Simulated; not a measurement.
# Y4Sb2, PBE: a self-consistent calculation at fixed positions

Program: an electronic-structure code (development build), plane waves with its own PAW datasets. The cell is a known structure type with other elements put in, then strained and with its atoms displaced. It was generated, and needn't be a real material.

## Input

Lengths are in Å, energies in eV and positions fractional. Keys for the starting density, mixing and convergence are left out.

```yaml
crystal:
  lattice:
    - [0.029954, 4.858509, -0.011326]
    - [4.866199, 0.029954, 0.005067]
    - [2.439261, 2.463937, -8.44882]
  atoms:
    - { symbol: "Y", position: [0.525593, 0.001309, 0.995426] }
    - { symbol: "Y", position: [0.995669, 0.497595, 0.994856] }
    - { symbol: "Y", position: [0.321558, 0.32023, 0.34522] }
    - { symbol: "Y", position: [0.662201, 0.643695, 0.657372] }
    - { symbol: Sb, position: [0.145603, 0.139084, 0.720945] }
    - { symbol: Sb, position: [0.867482, 0.884658, 0.267392] }
kpoints:
  mp_grid: { grid: [4, 4, 2], shift: [0.5, 0.5, 0.5] }
magnetization:
  spin_polarized: false
scf:
  occupations: { method: fermi_dirac }
  lower_state_search: "off"
hamiltonian:
  pseudopotentials: { kind: paw }
  xc: pbe
basis:
  ecutwfc: 420
```

## Result

- Free energy: -28367.8215 eV per cell, -4727.9703 eV per atom (its zero depends on the PAW datasets)
- Energy extrapolated to zero smearing: -28367.6879 eV per cell
- Valence electrons: 74
- k-points at the start of the run: 16
- Spin: not polarised

Electrons near each atom are the smooth valence density's integral over a sphere (radii in Å: Y 1.40, Sb 1.40). The spheres may overlap, only waves up to 11 Å⁻¹ are summed, and the values aren't ionic charges.

| Atom | Electrons |
|---|---|
| Y 1 | 8.85 |
| Y 2 | 8.85 |
| Y 3 | 8.70 |
| Y 4 | 8.71 |
| Sb 5 | 13.13 |
| Sb 6 | 13.11 |

Long-wave Fourier components of the smooth valence density, as its integral over the cell times exp(-iG·r), in electrons:

| h k l | d, Å | Re | Im |
|---|---|---|---|
| 0 0 1 | 8.446 | 4.74 | 0.54 |
| 0 1 0 | 4.678 | 8.27 | -2.34 |
| 1 0 1 | 4.675 | 8.56 | 1.11 |
| 0 1 1 | 4.673 | 7.92 | -1.45 |
| 1 0 0 | 4.663 | 7.76 | 0.47 |
| 0 0 2 | 4.223 | -12.4 | -0.60 |
| 1 0 2 | 3.687 | -4.80 | 1.14 |
| 0 1 -1 | 3.686 | -4.24 | 3.31 |
| 0 1 2 | 3.678 | -5.74 | 1.04 |
| 1 0 -1 | 3.670 | -4.99 | 3.32 |
| 1 1 1 | 3.459 | 19.7 | 0.71 |
| 1 -1 0 | 3.417 | 19.7 | 0.75 |
| 1 1 2 | 3.203 | -21.3 | -0.81 |
| 1 1 0 | 3.199 | -18.3 | 0.04 |

This state isn't known to be the ground state.
